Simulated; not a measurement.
# S4Ge3, r2SCAN50: a self-consistent calculation at fixed positions

Program: an electronic-structure code (development build), plane waves with its own PAW datasets. The cell is a crystal's, with a point defect. It was generated, and needn't be a real material.

## Input

Lengths are in Å, energies in eV and positions fractional. Keys for the starting density, mixing and convergence are left out.

```yaml
crystal:
  lattice:
    - [10.70764, 0.005255, 0.049051]
    - [0.001828, 3.647874, -0.028389]
    - [0.020119, -0.033474, 4.286328]
  atoms:
    - { symbol: S, position: [0.853844, 0.26266, 0.422478] }
    - { symbol: S, position: [0.642928, 0.8083, 0.983127] }
    - { symbol: S, position: [0.347692, 0.247431, 0.998741] }
    - { symbol: S, position: [0.145103, 0.729241, 0.531463] }
    - { symbol: Ge, position: [0.104015, 0.274244, 0.082283] }
    - { symbol: Ge, position: [0.399419, 0.756113, 0.695385] }
    - { symbol: Ge, position: [0.610805, 0.246109, 0.385502] }
kpoints:
  mp_grid: { grid: [1, 4, 3], shift: [0, 0, 0] }
magnetization:
  spin_polarized: false
scf:
  occupations: { method: fermi_dirac }
hamiltonian:
  pseudopotentials: { kind: paw }
  xc: r2scan50
basis:
  ecutwfc: 500
```

## Result

The hybrid ran on the mesh above. Its free energy and density were then corrected to a 2×5×4 mesh, by adding the change that an r2SCAN run showed between the two meshes.

- Free energy: -16521.0032 eV per cell, -2360.1433 eV per atom (its zero depends on the PAW datasets)
- Valence electrons: 66
- k-points at the start of the run: 7
- Spin: not polarised

Electrons near each atom are the smooth valence density's integral over a sphere (radii in Å: S 1.32, Ge 1.40). The spheres may overlap, only waves up to 11 Å⁻¹ are summed, and the values aren't ionic charges.

| Atom | Electrons |
|---|---|
| S 1 | 4.89 |
| S 2 | 5.18 |
| S 3 | 5.40 |
| S 4 | 5.15 |
| Ge 5 | 12.30 |
| Ge 6 | 12.73 |
| Ge 7 | 12.53 |

Long-wave Fourier components of the smooth valence density, as its integral over the cell times exp(-iG·r), in electrons:

| h k l | d, Å | Re | Im |
|---|---|---|---|
| 1 0 0 | 10.707 | -10.3 | -7.59 |
| 2 0 0 | 5.354 | 3.94 | -12.0 |
| 0 0 1 | 4.286 | -2.01 | -2.89 |
| 1 0 1 | 3.992 | 17.1 | -16.3 |
| 1 0 -1 | 3.966 | -0.90 | -0.65 |
| 0 1 0 | 3.647 | -0.35 | -10.6 |
| 3 0 0 | 3.569 | 4.43 | -9.89 |
| 1 1 0 | 3.454 | 3.70 | -6.62 |
| 1 -1 0 | 3.451 | -9.39 | 10.3 |
| 2 0 1 | 3.361 | -18.7 | -3.36 |
| 2 0 -1 | 3.331 | 17.7 | -4.40 |
| 2 1 0 | 3.016 | -18.0 | -0.05 |
| 2 -1 0 | 3.013 | 17.6 | 1.61 |
| 0 1 -1 | 2.799 | 20.5 | -5.62 |

This state isn't known to be the ground state.
